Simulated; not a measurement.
# HF2K, r2SCAN: a self-consistent calculation at fixed positions

Program: an electronic-structure code (development build), plane waves with its own PAW datasets. The cell is a known structure type with other elements put in, then strained and with its atoms displaced. It was generated, and needn't be a real material.

## Input

Lengths are in Å, energies in eV and positions fractional. Keys for the starting density, mixing and convergence are left out.

```yaml
crystal:
  lattice:
    - [1.856296, 3.220638, -0.004917]
    - [-1.894715, 3.242819, 0.015796]
    - [-0.014521, -2.146196, 4.957065]
  atoms:
    - { symbol: H, position: [0.507857, 0.490293, 0.481141] }
    - { symbol: F, position: [0.407865, 0.368231, 0.244778] }
    - { symbol: F, position: [0.628004, 0.523906, 0.77336] }
    - { symbol: K, position: [0.94538, 0.023077, 0.991819] }
kpoints:
  mp_grid: { grid: [6, 6, 4], shift: [0.0, 0.0, 0.5] }
magnetization:
  spin_polarized: false
scf:
  occupations: { method: fermi_dirac }
  lower_state_search: "off"
hamiltonian:
  pseudopotentials: { kind: paw }
  xc: r2scan
basis:
  ecutwfc: 500
```

## Result

- Free energy: -3180.5786 eV per cell, -795.1447 eV per atom (its zero depends on the PAW datasets)
- Energy extrapolated to zero smearing: -3180.5786 eV per cell
- Valence electrons: 24
- k-points at the start of the run: 72
- Spin: not polarised

Electrons near each atom are the smooth valence density's integral over a sphere (radii in Å: H 0.66, F 0.96, K 1.40). The spheres may overlap, only waves up to 11 Å⁻¹ are summed, and the values aren't ionic charges.

| Atom | Electrons |
|---|---|
| H 1 | 0.60 |
| F 2 | 6.75 |
| F 3 | 6.74 |
| K 4 | 8.03 |

Long-wave Fourier components of the smooth valence density, as its integral over the cell times exp(-iG·r), in electrons:

| h k l | d, Å | Re | Im |
|---|---|---|---|
| 0 0 1 | 4.960 | 7.52 | 0.28 |
| 0 1 0 | 3.193 | -4.67 | -4.13 |
| 1 1 -1 | 3.156 | -4.87 | -2.01 |
| 1 0 0 | 3.149 | -4.13 | 2.81 |
| 0 1 -1 | 2.974 | 9.35 | 0.73 |
| 1 0 -1 | 2.969 | 11.5 | 1.06 |
| 1 1 0 | 2.968 | 9.49 | 1.93 |
| 0 0 2 | 2.480 | -5.19 | 1.60 |
| 0 1 1 | 2.466 | -0.67 | -1.78 |
| 1 1 -2 | 2.436 | -0.53 | -1.37 |
| 1 0 1 | 2.429 | -2.60 | 2.70 |
| 1 0 -2 | 2.197 | 10.8 | 0.94 |
| 1 1 1 | 2.193 | 11.4 | 2.20 |
| 0 1 -2 | 2.186 | 10.6 | 2.88 |

This state isn't known to be the ground state.
